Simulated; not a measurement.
# Na5Cl5, PBE: a self-consistent calculation at fixed positions

Program: an electronic-structure code (development build), plane waves with its own PAW datasets. The cell is a slab in vacuum. It was generated, and needn't be a real material.

## Input

Lengths are in Å, energies in eV and positions fractional. Keys for the starting density, mixing and convergence are left out.

```yaml
crystal:
  lattice:
    - [4.045958, 0.0, 0.0]
    - [-2.132845, 3.478063, 0.0]
    - [0.0, 0.0, 23.681657]
  atoms:
    - { symbol: Na, position: [0.130257, 0.910229, 0.038794] }
    - { symbol: Na, position: [0.497158, 0.627241, 0.165099] }
    - { symbol: Na, position: [0.764985, 0.18427, 0.305957] }
    - { symbol: Na, position: [0.101558, 0.900263, 0.447894] }
    - { symbol: Na, position: [0.535763, 0.480442, 0.601922] }
    - { symbol: Cl, position: [0.706736, 0.160593, 0.114587] }
    - { symbol: Cl, position: [0.201504, 0.885542, 0.234391] }
    - { symbol: Cl, position: [0.466777, 0.523344, 0.392471] }
    - { symbol: Cl, position: [0.745152, 0.18766, 0.527471] }
    - { symbol: Cl, position: [0.078195, 0.749118, 0.666718] }
kpoints:
  mp_grid: { grid: [5, 5, 1], shift: [0.5, 0.5, 0.0] }
magnetization:
  spin_polarized: false
scf:
  occupations: { method: fermi_dirac }
  lower_state_search: "off"
hamiltonian:
  pseudopotentials: { kind: paw }
  xc: pbe
basis:
  ecutwfc: 420
```

## Result

- Free energy: -12843.7310 eV per cell, -1284.3731 eV per atom (its zero depends on the PAW datasets)
- Energy extrapolated to zero smearing: -12843.6597 eV per cell
- Valence electrons: 80
- k-points at the start of the run: 13
- Spin: not polarised

Electrons near each atom are the smooth valence density's integral over a sphere (radii in Å: Na 1.40, Cl 1.28). The spheres may overlap, only waves up to 11 Å⁻¹ are summed, and the values aren't ionic charges.

| Atom | Electrons |
|---|---|
| Na 1 | 8.18 |
| Na 2 | 8.52 |
| Na 3 | 8.20 |
| Na 4 | 8.30 |
| Na 5 | 8.35 |
| Cl 6 | 6.29 |
| Cl 7 | 6.26 |
| Cl 8 | 6.24 |
| Cl 9 | 6.21 |
| Cl 10 | 6.09 |

Long-wave Fourier components of the smooth valence density, as its integral over the cell times exp(-iG·r), in electrons:

| h k l | d, Å | Re | Im |
|---|---|---|---|
| 0 0 1 | 23.682 | -15.4 | -24.3 |
| 0 0 2 | 11.841 | 4.82 | -18.7 |
| 0 0 3 | 7.894 | 1.45 | -2.67 |
| 0 0 4 | 5.920 | -7.09 | 0.25 |
| 0 0 5 | 4.736 | 3.47 | -8.65 |
| 0 0 6 | 3.947 | 1.79 | 4.61 |
| 1 -1 0 | 3.545 | 0.70 | -11.0 |
| 1 -1 1 | 3.506 | 3.09 | 6.90 |
| 1 -1 -1 | 3.506 | -8.98 | -1.25 |
| 0 1 0 | 3.478 | 5.45 | 5.70 |
| 1 0 0 | 3.449 | -3.29 | 0.60 |
| 0 1 1 | 3.441 | 5.11 | -3.61 |
| 0 1 -1 | 3.441 | 7.29 | 11.7 |
| 1 0 1 | 3.413 | 3.73 | -0.91 |

This state isn't known to be the ground state.
